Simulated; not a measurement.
# LuNaS2, PBE: a self-consistent calculation at fixed positions

Program: an electronic-structure code (development build), plane waves with its own PAW datasets. The cell matches entry 2019541 of the Crystallography Open Database, at 1.027 times its volume per atom.

## Input

Lengths are in Å, energies in eV and positions fractional. Keys for the starting density, mixing and convergence are left out.

```yaml
crystal:
  lattice:
    - [3.925925, 0.0, 0.0]
    - [-1.962962, 3.399952, 0.0]
    - [0.0, -2.266632, 6.676231]
  atoms:
    - { symbol: Lu, position: [0.5, 1.0, 0.5] }
    - { symbol: Na, position: [0.0, 0.0, 0.0] }
    - { symbol: S, position: [0.24146, 0.48292, 0.72438] }
    - { symbol: S, position: [0.75854, 0.51708, 0.27562] }
kpoints:
  mp_grid: { grid: [5, 6, 3], shift: [0.5, 0.5, 0.0] }
magnetization:
  spin_polarized: false
scf:
  occupations: { method: fermi_dirac }
  lower_state_search: "off"
hamiltonian:
  pseudopotentials: { kind: paw }
  xc: pbe
basis:
  ecutwfc: 420
```

## Result

- Free energy: -18030.2798 eV per cell, -4507.5700 eV per atom (its zero depends on the PAW datasets)
- Energy extrapolated to zero smearing: -18030.2798 eV per cell
- Valence electrons: 46
- k-points at the start of the run: 45
- Spin: not polarised

Electrons near each atom are the smooth valence density's integral over a sphere (radii in Å: Lu 1.40, Na 1.40, S 1.32). The spheres may overlap, only waves up to 11 Å⁻¹ are summed, and the values aren't ionic charges.

| Atom | Electrons |
|---|---|
| Lu 1 | 22.83 |
| Na 2 | 8.24 |
| S 3 | 5.41 |
| S 4 | 5.41 |

Long-wave Fourier components of the smooth valence density, as its integral over the cell times exp(-iG·r), in electrons:

| h k l | d, Å | Re | Im |
|---|---|---|---|
| 0 0 1 | 6.676 | -16.1 | 0.00 |
| 0 1 -1 | 3.352 | -10.9 | 0.00 |
| 1 0 0 | 3.352 | -10.9 | 0.00 |
| 1 -1 0 | 3.352 | -10.9 | 0.00 |
| 0 0 2 | 3.338 | 19.1 | 0.00 |
| 0 1 0 | 3.220 | 18.6 | 0.00 |
| 1 0 -1 | 3.220 | 18.7 | 0.00 |
| 1 -1 1 | 3.220 | 18.7 | 0.00 |
| 0 1 -2 | 2.813 | 27.6 | 0.00 |
| 1 0 1 | 2.813 | 27.6 | 0.00 |
| 1 -1 -1 | 2.813 | 27.6 | 0.00 |
| 0 1 1 | 2.592 | -8.33 | 0.00 |
| 1 0 -2 | 2.592 | -8.33 | 0.00 |
| 1 -1 2 | 2.592 | -8.33 | 0.00 |

This state isn't known to be the ground state.
